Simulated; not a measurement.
# Mo2Pt4Si6Pd, r2SCAN: a self-consistent calculation at fixed positions

Program: an electronic-structure code (development build), plane waves with its own PAW datasets. The cell is a crystal's, with a point defect. It was generated, and needn't be a real material.

## Input

Lengths are in Å, energies in eV and positions fractional. Keys for the starting density, mixing and convergence are left out.

```yaml
crystal:
  lattice:
    - [3.575445, 0.000428, -0.015959]
    - [0.001124, 9.520355, -0.108041]
    - [-0.025111, -0.064729, 5.699172]
  atoms:
    - { symbol: Mo, position: [0.007422, 0.585472, 0.973646] }
    - { symbol: Mo, position: [0.993052, 0.396887, 0.501736] }
    - { symbol: Pt, position: [0.499727, 0.023099, 0.017249] }
    - { symbol: Pt, position: [0.482374, 0.968092, 0.488573] }
    - { symbol: Pt, position: [0.020602, 0.2896, 0.018713] }
    - { symbol: Pt, position: [0.97143, 0.723304, 0.521776] }
    - { symbol: Si, position: [0.449002, 0.237076, 0.707537] }
    - { symbol: Si, position: [0.521731, 0.777666, 0.155659] }
    - { symbol: Si, position: [0.496907, 0.440418, 0.184501] }
    - { symbol: Si, position: [0.51997, 0.549088, 0.685618] }
    - { symbol: Si, position: [0.966568, 0.144859, 0.359439] }
    - { symbol: Si, position: [0.01631, 0.879244, 0.849582] }
    - { symbol: Pd, position: [0.017019, 0.888755, 0.19836] }
kpoints:
  mp_grid: { grid: [5, 2, 3], shift: [0.0, 0.0, 0.5] }
magnetization:
  spin_polarized: false
scf:
  occupations: { method: fermi_dirac }
  lower_state_search: "off"
hamiltonian:
  pseudopotentials: { kind: paw }
  xc: r2scan
basis:
  ecutwfc: 500
```

## Result

- Free energy: -70903.1888 eV per cell, -5454.0914 eV per atom (its zero depends on the PAW datasets)
- Energy extrapolated to zero smearing: -70903.1289 eV per cell
- Valence electrons: 142
- k-points at the start of the run: 16
- Spin: not polarised

Electrons near each atom are the smooth valence density's integral over a sphere (radii in Å: Mo 1.40, Pt 1.40, Si 1.40, Pd 1.40). The spheres may overlap, only waves up to 11 Å⁻¹ are summed, and the values aren't ionic charges.

| Atom | Electrons |
|---|---|
| Mo 1 | 12.81 |
| Mo 2 | 12.86 |
| Pt 3 | 17.44 |
| Pt 4 | 17.25 |
| Pt 5 | 17.28 |
| Pt 6 | 17.22 |
| Si 7 | 3.44 |
| Si 8 | 4.57 |
| Si 9 | 3.70 |
| Si 10 | 3.79 |
| Si 11 | 3.58 |
| Si 12 | 4.50 |
| Pd 13 | 18.96 |

Long-wave Fourier components of the smooth valence density, as its integral over the cell times exp(-iG·r), in electrons:

| h k l | d, Å | Re | Im |
|---|---|---|---|
| 0 1 0 | 9.518 | 16.9 | 10.4 |
| 0 0 1 | 5.698 | 5.52 | -14.8 |
| 0 1 -1 | 4.939 | -2.31 | 0.32 |
| 0 1 1 | 4.841 | 6.95 | -29.7 |
| 0 2 0 | 4.759 | 10.1 | 20.0 |
| 0 2 -1 | 3.694 | -11.4 | -4.29 |
| 0 2 1 | 3.613 | 18.6 | -11.4 |
| 1 0 0 | 3.575 | 27.8 | -2.16 |
| 1 1 0 | 3.347 | -31.3 | 4.26 |
| 1 -1 0 | 3.347 | -26.4 | -8.97 |
| 0 3 0 | 3.173 | 26.2 | 11.5 |
| 1 0 -1 | 3.041 | 4.46 | 4.10 |
| 1 0 1 | 3.017 | 2.21 | -10.8 |
| 1 1 -1 | 2.907 | 0.89 | 4.61 |

This state isn't known to be the ground state.
